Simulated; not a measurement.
# CaCuN2, LC-ωPBE: a self-consistent calculation at fixed positions

Program: an electronic-structure code (development build), plane waves with its own PAW datasets. The cell is a known structure type with other elements put in, at an estimated volume. It was generated, and needn't be a real material.

## Input

Lengths are in Å, energies in eV and positions fractional. Keys for the starting density, mixing and convergence are left out.

```yaml
crystal:
  lattice:
    - [3.923219, 0.0, 0.0]
    - [0.0, 3.923219, 0.0]
    - [0.0, 0.0, 3.232604]
  atoms:
    - { symbol: Ca, position: [0.5, 0.5, 0.5] }
    - { symbol: Cu, position: [0.0, 0.0, 0.0] }
    - { symbol: "N", position: [0.0, 0.5, 0.0] }
    - { symbol: "N", position: [0.5, 0.0, 0.0] }
kpoints:
  mp_grid: { grid: [3, 3, 4], shift: [0, 0, 0] }
magnetization:
  spin_polarized: false
scf:
  occupations: { method: fermi_dirac }
hamiltonian:
  pseudopotentials: { kind: paw }
  xc: lc_wpbe
basis:
  ecutwfc: 420
```

## Result

The hybrid ran on the mesh above. Its free energy and density were then corrected to a 5×5×6 mesh, by adding the change that a PBE run showed between the two meshes.

- Free energy: -9209.6258 eV per cell, -2302.4065 eV per atom (its zero depends on the PAW datasets)
- Valence electrons: 39
- k-points at the start of the run: 9
- Spin: not polarised

Electrons near each atom are the smooth valence density's integral over a sphere (radii in Å: Ca 1.40, Cu 1.40, N 1.02). The spheres may overlap, only waves up to 11 Å⁻¹ are summed, and the values aren't ionic charges.

| Atom | Electrons |
|---|---|
| Ca 1 | 8.62 |
| Cu 2 | 19.11 |
| N 3 | 4.68 |
| N 4 | 4.68 |

Long-wave Fourier components of the smooth valence density, as its integral over the cell times exp(-iG·r), in electrons:

| h k l | d, Å | Re | Im |
|---|---|---|---|
| 0 1 0 | 3.923 | 8.99 | 0.00 |
| 1 0 0 | 3.923 | 8.99 | 0.00 |
| 0 0 1 | 3.233 | 16.1 | 0.00 |
| 1 1 0 | 2.774 | 12.7 | 0.00 |
| 1 -1 0 | 2.774 | 12.7 | 0.00 |
| 0 1 1 | 2.495 | 17.8 | 0.00 |
| 0 1 -1 | 2.495 | 17.8 | 0.00 |
| 1 0 1 | 2.495 | 17.8 | 0.00 |
| 1 0 -1 | 2.495 | 17.8 | 0.00 |
| 1 1 1 | 2.105 | 3.60 | 0.00 |
| 1 1 -1 | 2.105 | 3.60 | 0.00 |
| 1 -1 1 | 2.105 | 3.60 | 0.00 |
| 1 -1 -1 | 2.105 | 3.60 | 0.00 |
| 0 2 0 | 1.962 | 18.5 | 0.00 |

This state isn't known to be the ground state.
